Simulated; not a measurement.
# Rh3Sr2Se10, PBE: a self-consistent calculation at fixed positions

Program: an electronic-structure code (development build), plane waves with its own PAW datasets. The cell is a known structure type with other elements put in, at an estimated volume. It was generated, and needn't be a real material.

## Input

Lengths are in Å, energies in eV and positions fractional. Keys for the starting density, mixing and convergence are left out.

```yaml
crystal:
  lattice:
    - [0.0, 7.033963, 0.0]
    - [6.856086, -3.516982, 0.0]
    - [2.125181, 0.0, -7.768341]
  atoms:
    - { symbol: Rh, position: [0.0, 0.0, 0.0] }
    - { symbol: Rh, position: [0.2299, 0.0, 0.5] }
    - { symbol: Rh, position: [0.7701, 0.0, 0.5] }
    - { symbol: Sr, position: [0.67081, 0.34162, 0.8545] }
    - { symbol: Sr, position: [0.32919, 0.65838, 0.1455] }
    - { symbol: Se, position: [0.2265, 0.9614, 0.8085] }
    - { symbol: Se, position: [0.2651, 0.0386, 0.1915] }
    - { symbol: Se, position: [0.7735, 0.0386, 0.1915] }
    - { symbol: Se, position: [0.7349, 0.9614, 0.8085] }
    - { symbol: Se, position: [0.1918, 0.3836, 0.884] }
    - { symbol: Se, position: [0.8082, 0.6164, 0.116] }
    - { symbol: Se, position: [0.3839, 0.7678, 0.525] }
    - { symbol: Se, position: [0.6161, 0.2322, 0.475] }
    - { symbol: Se, position: [0.8611, 0.7222, 0.541] }
    - { symbol: Se, position: [0.1389, 0.2778, 0.459] }
kpoints:
  mp_grid: { grid: [3, 3, 3], shift: [0.0, 0.5, 0.5] }
magnetization:
  spin_polarized: false
scf:
  occupations: { method: cold, width: 0.1178 }
  lower_state_search: "off"
hamiltonian:
  pseudopotentials: { kind: paw }
  xc: pbe
basis:
  ecutwfc: 420
```

## Result

- Free energy: -80995.5102 eV per cell, -5399.7007 eV per atom (its zero depends on the PAW datasets)
- Energy extrapolated to zero smearing: -80995.5035 eV per cell
- Valence electrons: 231
- k-points at the start of the run: 10
- Spin: not polarised

Electrons near each atom are the smooth valence density's integral over a sphere (radii in Å: Rh 1.40, Sr 1.40, Se 1.40). The spheres may overlap, only waves up to 11 Å⁻¹ are summed, and the values aren't ionic charges.

| Atom | Electrons |
|---|---|
| Rh 1 | 16.59 |
| Rh 2 | 16.54 |
| Rh 3 | 16.54 |
| Sr 4 | 7.98 |
| Sr 5 | 7.98 |
| Se 6 | 15.06 |
| Se 7 | 15.06 |
| Se 8 | 15.06 |
| Se 9 | 15.06 |
| Se 10 | 14.83 |
| Se 11 | 14.83 |
| Se 12 | 14.95 |
| Se 13 | 14.95 |
| Se 14 | 14.99 |
| Se 15 | 14.99 |

Long-wave Fourier components of the smooth valence density, as its integral over the cell times exp(-iG·r), in electrons:

| h k l | d, Å | Re | Im |
|---|---|---|---|
| 0 0 1 | 7.768 | -19.8 | 0.00 |
| 0 1 0 | 6.613 | 70.0 | 0.00 |
| 1 0 0 | 6.210 | 20.2 | 0.00 |
| 1 -1 0 | 6.210 | 20.2 | 0.00 |
| 0 1 1 | 5.856 | -15.7 | 0.00 |
| 1 -1 -1 | 5.173 | 22.1 | 0.00 |
| 1 0 1 | 5.173 | 22.1 | 0.00 |
| 1 -1 1 | 4.582 | 12.2 | 0.00 |
| 1 0 -1 | 4.582 | 12.2 | 0.00 |
| 0 1 -1 | 4.485 | -10.7 | 0.00 |
| 0 0 2 | 3.884 | 46.0 | 0.00 |
| 0 1 2 | 3.818 | 37.8 | 0.00 |
| 1 1 0 | 3.736 | -0.87 | 0.00 |
| 1 -2 0 | 3.736 | -0.87 | 0.00 |

This state isn't known to be the ground state.
